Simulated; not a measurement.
# NiBiMnO6Ba2Co2, a composed functional: a self-consistent calculation at fixed positions

Program: an electronic-structure code (development build), plane waves with its own PAW datasets. The cell is a stack of two films. It was generated, and needn't be a real material.

## Input

Lengths are in Å, energies in eV and positions fractional. Keys for the starting density, mixing and convergence are left out.

```yaml
crystal:
  lattice:
    - [4.93665, -0.040918, 0.034707]
    - [2.432888, 4.280377, -0.005505]
    - [0.066435, -0.050523, 9.578493]
  atoms:
    - { symbol: Ni, position: [0.301714, 0.377965, 0.20142], spin: 2.0 }
    - { symbol: Bi, position: [0.622468, 0.786624, 0.09214] }
    - { symbol: Mn, position: [0.922953, 0.070521, 0.1206], spin: -4.5 }
    - { symbol: O, position: [0.795475, 0.623896, 0.746316] }
    - { symbol: O, position: [0.12975, 0.522284, 0.416138] }
    - { symbol: O, position: [0.305823, 0.652673, 0.729724] }
    - { symbol: O, position: [0.145771, 0.945016, 0.43011] }
    - { symbol: O, position: [0.782475, 0.159245, 0.749405] }
    - { symbol: O, position: [0.649831, 0.959675, 0.427629] }
    - { symbol: Ba, position: [0.333276, 0.177913, 0.755976] }
    - { symbol: Ba, position: [0.672338, 0.504571, 0.43418] }
    - { symbol: Co, position: [0.98246, 0.796311, 0.589413], spin: 3.0 }
    - { symbol: Co, position: [0.997199, 0.800232, 0.934989], spin: -3.0 }
kpoints:
  mp_grid: { grid: [4, 4, 2], shift: [0.5, 0.5, 0.0] }
magnetization:
  spin_polarized: true
scf:
  occupations: { method: fermi_dirac }
hamiltonian:
  pseudopotentials: { kind: paw }
  xc: { exchange: { b88: 0.56, rpbe: 0.44 }, correlation: lda }
basis:
  ecutwfc: 420
```

## Result

- Free energy: -48169.2283 eV per cell, -3705.3253 eV per atom (its zero depends on the PAW datasets)
- Energy extrapolated to zero smearing: -48169.0342 eV per cell
- Valence electrons: 138
- k-points at the start of the run: 16
- Spin: collinear
- Total spin moment of the cell: about -6.2 μB

Electrons near each atom are the smooth valence density's integral over a sphere (radii in Å: Ni 1.38, Bi 1.40, Mn 1.40, O 0.95, Ba 1.40, Co 1.39). The spheres may overlap, only waves up to 11 Å⁻¹ are summed, and the values aren't ionic charges. The spin moments are the program's own, from other spheres that don't overlap.

| Atom | Electrons | Spin moment, μB |
|---|---|---|
| Ni 1 | 17.22 | -0.38 |
| Bi 2 | 13.04 | 0.03 |
| Mn 3 | 14.39 | -3.14 |
| O 4 | 5.48 | 0.06 |
| O 5 | 5.55 | -0.28 |
| O 6 | 5.57 | 0.04 |
| O 7 | 5.49 | -0.30 |
| O 8 | 5.54 | -0.06 |
| O 9 | 5.54 | -0.17 |
| Ba 10 | 7.70 | 0.00 |
| Ba 11 | 7.69 | -0.01 |
| Co 12 | 16.84 | -0.05 |
| Co 13 | 16.61 | -1.33 |

Long-wave Fourier components of the smooth valence density, as its integral over the cell times exp(-iG·r), in electrons:

| h k l | d, Å | Re | Im |
|---|---|---|---|
| 0 0 1 | 9.577 | 4.12 | -3.99 |
| 0 0 2 | 4.789 | 0.20 | -18.0 |
| 1 0 0 | 4.312 | 25.8 | 1.98 |
| 0 1 0 | 4.300 | 8.72 | 24.2 |
| 1 1 0 | 4.251 | 3.08 | 37.4 |
| 1 0 1 | 3.957 | -6.81 | 15.4 |
| 0 1 -1 | 3.938 | 25.6 | -6.40 |
| 0 1 1 | 3.908 | -9.63 | 2.61 |
| 1 0 -1 | 3.906 | 8.15 | -7.90 |
| 1 1 1 | 3.895 | -1.97 | 7.03 |
| 1 1 -1 | 3.876 | 3.34 | -5.16 |
| 1 0 2 | 3.232 | 21.5 | 11.8 |
| 0 1 -2 | 3.216 | 18.2 | 32.7 |
| 0 0 3 | 3.192 | -15.2 | -18.4 |

This state isn't known to be the ground state.
